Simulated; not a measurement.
# Rb2Te2Au2, PBE: a self-consistent calculation at fixed positions

Program: an electronic-structure code (development build), plane waves with its own PAW datasets. The cell is strained, with displaced atoms. It was generated, and needn't be a real material.

## Input

Lengths are in Å, energies in eV and positions fractional. Keys for the starting density, mixing and convergence are left out.

```yaml
crystal:
  lattice:
    - [4.554182, -0.048807, -0.022457]
    - [-2.319359, 3.930705, -0.053818]
    - [-0.049779, -0.166486, 10.217228]
  atoms:
    - { symbol: Rb, position: [0.039319, 0.959504, 0.98471] }
    - { symbol: Rb, position: [0.022205, 0.985226, 0.518777] }
    - { symbol: Te, position: [0.425053, 0.71805, 0.762041] }
    - { symbol: Te, position: [0.664192, 0.409835, 0.274007] }
    - { symbol: Au, position: [0.32307, 0.673255, 0.231212] }
    - { symbol: Au, position: [0.683894, 0.327501, 0.757041] }
kpoints:
  mp_grid: { grid: [5, 5, 2], shift: [0.5, 0.5, 0.0] }
magnetization:
  spin_polarized: false
scf:
  occupations: { method: fermi_dirac }
  lower_state_search: "off"
hamiltonian:
  pseudopotentials: { kind: paw }
  xc: pbe
basis:
  ecutwfc: 420
```

## Result

- Free energy: -46795.8258 eV per cell, -7799.3043 eV per atom (its zero depends on the PAW datasets)
- Energy extrapolated to zero smearing: -46795.8225 eV per cell
- Valence electrons: 88
- k-points at the start of the run: 26
- Spin: not polarised

Electrons near each atom are the smooth valence density's integral over a sphere (radii in Å: Rb 1.40, Te 1.40, Au 1.40). The spheres may overlap, only waves up to 11 Å⁻¹ are summed, and the values aren't ionic charges.

| Atom | Electrons |
|---|---|
| Rb 1 | 7.51 |
| Rb 2 | 7.50 |
| Te 3 | 14.40 |
| Te 4 | 14.30 |
| Au 5 | 17.99 |
| Au 6 | 18.07 |

Long-wave Fourier components of the smooth valence density, as the integral over the cell of the density times exp(-iG·r), in electrons:

| h k l | d, Å | Re | Im |
|---|---|---|---|
| 0 0 1 | 10.213 | 1.84 | 1.94 |
| 0 0 2 | 5.106 | -43.9 | 3.22 |
| 1 -1 0 | 3.971 | -10.3 | -4.03 |
| 0 1 0 | 3.904 | -14.3 | 7.01 |
| 1 0 0 | 3.897 | -17.3 | 2.75 |
| 1 -1 1 | 3.711 | -1.43 | -0.06 |
| 1 -1 -1 | 3.691 | -2.57 | 4.10 |
| 0 1 -1 | 3.688 | -7.18 | -4.57 |
| 1 0 -1 | 3.672 | 9.13 | -0.65 |
| 1 0 1 | 3.610 | -10.9 | -5.79 |
| 0 1 1 | 3.607 | 7.28 | 11.3 |
| 0 0 3 | 3.404 | -3.92 | 1.58 |
| 0 1 -2 | 3.152 | 26.0 | -0.56 |
| 1 -1 2 | 3.147 | 30.2 | -2.89 |

This state isn't known to be the ground state.
